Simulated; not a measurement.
# SnS2, a composed functional: a self-consistent calculation at fixed positions

Program: an electronic-structure code (development build), plane waves with its own PAW datasets. The cell is a known structure type with other elements put in, then strained and with its atoms displaced. It was generated, and needn't be a real material.

## Input

Lengths are in Å, energies in eV and positions fractional. Keys for the starting density, mixing and convergence are left out.

```yaml
crystal:
  lattice:
    - [3.546772, -0.03642, 0.058952]
    - [-1.804926, 3.14735, -0.07733]
    - [0.094999, -0.089046, 5.785513]
  atoms:
    - { symbol: Sn, position: [0.038438, 0.093762, 0.047085] }
    - { symbol: S, position: [0.413742, 0.704448, 0.194462] }
    - { symbol: S, position: [0.664544, 0.296815, 0.790173] }
kpoints:
  mp_grid: { grid: [6, 6, 3], shift: [0.5, 0.0, 0.0] }
magnetization:
  spin_polarized: false
scf:
  occupations: { method: cold, width: 0.1276 }
  lower_state_search: "off"
hamiltonian:
  pseudopotentials: { kind: paw }
  xc:
    exchange: { pbe: { weight: 1.0, kappa: 1.297, mu: 0.1107 } }
    correlation: pbe
basis:
  ecutwfc: 420
```

## Result

- Free energy: -7688.7220 eV per cell, -2562.9073 eV per atom (its zero depends on the PAW datasets)
- Energy extrapolated to zero smearing: -7688.7220 eV per cell
- Valence electrons: 26
- k-points at the start of the run: 54
- Spin: not polarised

Electrons near each atom are the smooth valence density's integral over a sphere (radii in Å: Sn 1.40, S 1.32). The spheres may overlap, only waves up to 11 Å⁻¹ are summed, and the values aren't ionic charges.

| Atom | Electrons |
|---|---|
| Sn 1 | 13.06 |
| S 2 | 6.00 |
| S 3 | 5.43 |

Long-wave Fourier components of the smooth valence density, as its integral over the cell times exp(-iG·r), in electrons:

| h k l | d, Å | Re | Im |
|---|---|---|---|
| 0 0 1 | 5.781 | 14.0 | -3.13 |
| 0 1 0 | 3.128 | 5.33 | -4.54 |
| 1 -1 0 | 3.110 | 5.23 | 3.50 |
| 1 0 0 | 3.058 | 4.13 | -1.04 |
| 0 0 2 | 2.891 | 2.67 | -4.76 |
| 1 -1 1 | 2.790 | 10.8 | -0.24 |
| 0 1 -1 | 2.786 | 2.62 | -2.03 |
| 1 0 1 | 2.719 | 2.46 | -2.97 |
| 0 1 1 | 2.717 | 8.30 | -5.55 |
| 1 -1 -1 | 2.691 | 1.79 | 5.65 |
| 1 0 -1 | 2.689 | 9.27 | -0.22 |
| 1 -1 2 | 2.165 | 7.74 | -1.78 |
| 0 1 -2 | 2.155 | 4.90 | 0.01 |
| 1 0 2 | 2.115 | 4.05 | -4.18 |

This state isn't known to be the ground state.
